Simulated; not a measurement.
# Bi2P2F2, PBE: a self-consistent calculation at fixed positions

Program: an electronic-structure code (development build), plane waves with its own PAW datasets. The cell is a known structure type with other elements put in, at an estimated volume. It was generated, and needn't be a real material.

## Input

Lengths are in Å, energies in eV and positions fractional. Keys for the starting density, mixing and convergence are left out.

```yaml
crystal:
  lattice:
    - [4.024122, 0.0, 0.0]
    - [0.0, 4.024122, 0.0]
    - [0.0, 0.0, 6.682533]
  atoms:
    - { symbol: Bi, position: [0.0, 0.5, 0.208] }
    - { symbol: Bi, position: [0.5, 0.0, 0.792] }
    - { symbol: P, position: [0.0, 0.0, 0.0] }
    - { symbol: P, position: [0.5, 0.5, 0.0] }
    - { symbol: F, position: [0.0, 0.5, 0.65] }
    - { symbol: F, position: [0.5, 0.0, 0.35] }
kpoints:
  mp_grid: { grid: [5, 5, 3], shift: [0.5, 0.5, 0.5] }
magnetization:
  spin_polarized: false
scf:
  occupations: { method: gaussian, width: 0.099 }
  lower_state_search: "off"
hamiltonian:
  pseudopotentials: { kind: paw }
  xc: pbe
basis:
  ecutwfc: 420
```

## Result

- Free energy: -27915.7488 eV per cell, -4652.6248 eV per atom (its zero depends on the PAW datasets)
- Energy extrapolated to zero smearing: -27915.7398 eV per cell
- Valence electrons: 54
- k-points at the start of the run: 12
- Spin: not polarised

Electrons near each atom are the smooth valence density's integral over a sphere (radii in Å: Bi 1.40, P 1.39, F 0.96). The spheres may overlap, only waves up to 11 Å⁻¹ are summed, and the values aren't ionic charges.

| Atom | Electrons |
|---|---|
| Bi 1 | 13.09 |
| Bi 2 | 13.09 |
| P 3 | 5.04 |
| P 4 | 5.04 |
| F 5 | 6.61 |
| F 6 | 6.61 |

Long-wave Fourier components of the smooth valence density, as its integral over the cell times exp(-iG·r), in electrons:

| h k l | d, Å | Re | Im |
|---|---|---|---|
| 0 0 1 | 6.683 | 6.73 | 0.00 |
| 0 1 1 | 3.447 | 0.00 | 7.79 |
| 0 1 -1 | 3.447 | 0.00 | -7.79 |
| 1 0 1 | 3.447 | 0.00 | -7.79 |
| 1 0 -1 | 3.447 | 0.00 | 7.79 |
| 0 0 2 | 3.341 | -14.2 | 0.00 |
| 1 1 0 | 2.845 | -22.4 | 0.00 |
| 1 -1 0 | 2.845 | -22.4 | 0.00 |
| 1 1 1 | 2.618 | 5.04 | 0.00 |
| 1 1 -1 | 2.618 | 5.04 | 0.00 |
| 1 -1 1 | 2.618 | 5.04 | 0.00 |
| 1 -1 -1 | 2.618 | 5.04 | 0.00 |
| 0 1 2 | 2.571 | 0.00 | 16.2 |
| 0 1 -2 | 2.571 | 0.00 | -16.2 |

This state isn't known to be the ground state.
